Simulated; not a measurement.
# Ga2Na2P4K4, r2SCAN: a self-consistent calculation at fixed positions

Program: an electronic-structure code (development build), plane waves with its own PAW datasets. The cell is disordered. It was generated, and needn't be a real material.

## Input

Lengths are in Å, energies in eV and positions fractional. Keys for the starting density, mixing and convergence are left out.

```yaml
crystal:
  lattice:
    - [6.737324, -0.973817, 0.160985]
    - [1.176682, 7.527839, -0.510523]
    - [1.16302, 0.810576, 6.612296]
  atoms:
    - { symbol: Ga, position: [0.116602, 0.56261, 0.158367] }
    - { symbol: Ga, position: [0.049051, 0.33946, 0.669145] }
    - { symbol: Na, position: [0.124523, 0.972736, 0.60461] }
    - { symbol: Na, position: [0.814445, 0.656133, 0.728372] }
    - { symbol: P, position: [0.481217, 0.221932, 0.382724] }
    - { symbol: P, position: [0.776377, 0.691399, 0.147586] }
    - { symbol: P, position: [0.808692, 0.444628, 0.400245] }
    - { symbol: P, position: [0.707775, 0.8896, 0.422181] }
    - { symbol: K, position: [0.421946, 0.868863, 0.997694] }
    - { symbol: K, position: [0.391831, 0.603763, 0.478994] }
    - { symbol: K, position: [0.915436, 0.160337, 0.10465] }
    - { symbol: K, position: [0.467085, 0.344013, 0.936918] }
kpoints:
  mp_grid: { grid: [3, 3, 3], shift: [0.0, 0.0, 0.5] }
magnetization:
  spin_polarized: false
scf:
  occupations: { method: gaussian, width: 0.0347 }
  lower_state_search: "off"
hamiltonian:
  pseudopotentials: { kind: paw }
  xc: r2scan
basis:
  ecutwfc: 500
```

## Result

- Free energy: -19763.2135 eV per cell, -1646.9345 eV per atom (its zero depends on the PAW datasets)
- Energy extrapolated to zero smearing: -19763.2109 eV per cell
- Valence electrons: 100
- k-points at the start of the run: 14
- Spin: not polarised

Electrons near each atom are the smooth valence density's integral over a sphere (radii in Å: Ga 1.40, Na 1.40, P 1.39, K 1.40). The spheres may overlap, only waves up to 11 Å⁻¹ are summed, and the values aren't ionic charges.

| Atom | Electrons |
|---|---|
| Ga 1 | 11.90 |
| Ga 2 | 11.75 |
| Na 3 | 8.22 |
| Na 4 | 8.34 |
| P 5 | 4.07 |
| P 6 | 4.40 |
| P 7 | 4.32 |
| P 8 | 4.19 |
| K 9 | 7.86 |
| K 10 | 7.94 |
| K 11 | 7.90 |
| K 12 | 7.86 |

Long-wave Fourier components of the smooth valence density, as the integral over the cell of the density times exp(-iG·r), in electrons:

| h k l | d, Å | Re | Im |
|---|---|---|---|
| 0 1 0 | 7.612 | -16.8 | 1.06 |
| 1 0 0 | 6.703 | 12.6 | -4.43 |
| 0 0 1 | 6.636 | -1.54 | 0.35 |
| 0 1 1 | 5.210 | 4.79 | 1.74 |
| 1 0 1 | 5.195 | -3.59 | 5.00 |
| 1 -1 0 | 5.041 | -2.25 | 8.32 |
| 1 1 0 | 5.020 | -8.24 | -4.83 |
| 0 1 -1 | 4.818 | -4.19 | -2.48 |
| 1 1 1 | 4.413 | 12.3 | 1.17 |
| 1 0 -1 | 4.349 | -5.32 | -4.44 |
| 1 -1 1 | 4.179 | -2.15 | 12.8 |
| 1 -1 -1 | 3.868 | -15.9 | -12.1 |
| 0 2 0 | 3.806 | 1.07 | -0.59 |
| 1 1 -1 | 3.691 | -16.3 | 13.7 |

This state isn't known to be the ground state.
